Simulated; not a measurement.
# Th2Co2, PBE with spin-orbit coupling: a self-consistent calculation at fixed positions

Program: an electronic-structure code (development build), plane waves with its own PAW datasets. The cell matches entry 2310287 of the Crystallography Open Database, at 1.048 times its volume per atom.

## Input

Lengths are in Å, energies in eV and positions fractional. Keys for the starting density, mixing and convergence are left out.

```yaml
crystal:
  lattice:
    - [3.798394, 0.0, 0.0]
    - [1.899197, -5.524936, 0.0]
    - [0.0, 0.0, -4.224951]
  atoms:
    - { symbol: Th, position: [0.136, 0.728, 0.75] }
    - { symbol: Th, position: [0.864, 0.272, 0.25] }
    - { symbol: Co, position: [0.416, 0.168, 0.75] }
    - { symbol: Co, position: [0.584, 0.832, 0.25] }
kpoints:
  mp_grid: { grid: [5, 3, 4], shift: [0.0, 0.0, 0.5] }
magnetization:
  noncollinear: true
  spin_orbit: true
scf:
  occupations: { method: fermi_dirac }
hamiltonian:
  pseudopotentials: { kind: paw_fr }
  xc: pbe
basis:
  ecutwfc: 420
```

## Result

- Free energy: -36868.0800 eV per cell, -9217.0200 eV per atom (its zero depends on the PAW datasets)
- Energy extrapolated to zero smearing: -36868.0216 eV per cell
- Valence electrons: 58
- k-points at the start of the run: 16
- Spin: spinor wavefunctions, with every site's spin moment under 0.01 μB

Electrons near each atom are the smooth valence density's integral over a sphere (radii in Å: Th 1.40, Co 1.39). The spheres may overlap, only waves up to 11 Å⁻¹ are summed, and the values aren't ionic charges.

| Atom | Electrons |
|---|---|
| Th 1 | 8.57 |
| Th 2 | 8.57 |
| Co 3 | 16.70 |
| Co 4 | 16.70 |

Long-wave Fourier components of the smooth valence density, as its integral over the cell times exp(-iG·r), in electrons:

| h k l | d, Å | Re | Im |
|---|---|---|---|
| 0 1 0 | 5.525 | 13.0 | 0.00 |
| 1 0 0 | 3.592 | -16.8 | 0.00 |
| 1 1 0 | 3.592 | -16.8 | 0.00 |
| 0 1 1 | 3.356 | 13.9 | 0.00 |
| 0 1 -1 | 3.356 | -13.9 | 0.00 |
| 0 2 0 | 2.763 | -18.7 | 0.00 |
| 1 0 1 | 2.737 | 16.8 | 0.00 |
| 1 0 -1 | 2.737 | -16.8 | 0.00 |
| 1 1 1 | 2.737 | -16.8 | 0.00 |
| 1 1 -1 | 2.737 | 16.8 | 0.00 |
| 1 2 0 | 2.644 | -4.40 | 0.00 |
| 1 -1 0 | 2.644 | -4.40 | 0.00 |
| 0 2 1 | 2.312 | 19.3 | 0.00 |
| 0 2 -1 | 2.312 | -19.3 | 0.00 |

This state isn't known to be the ground state.
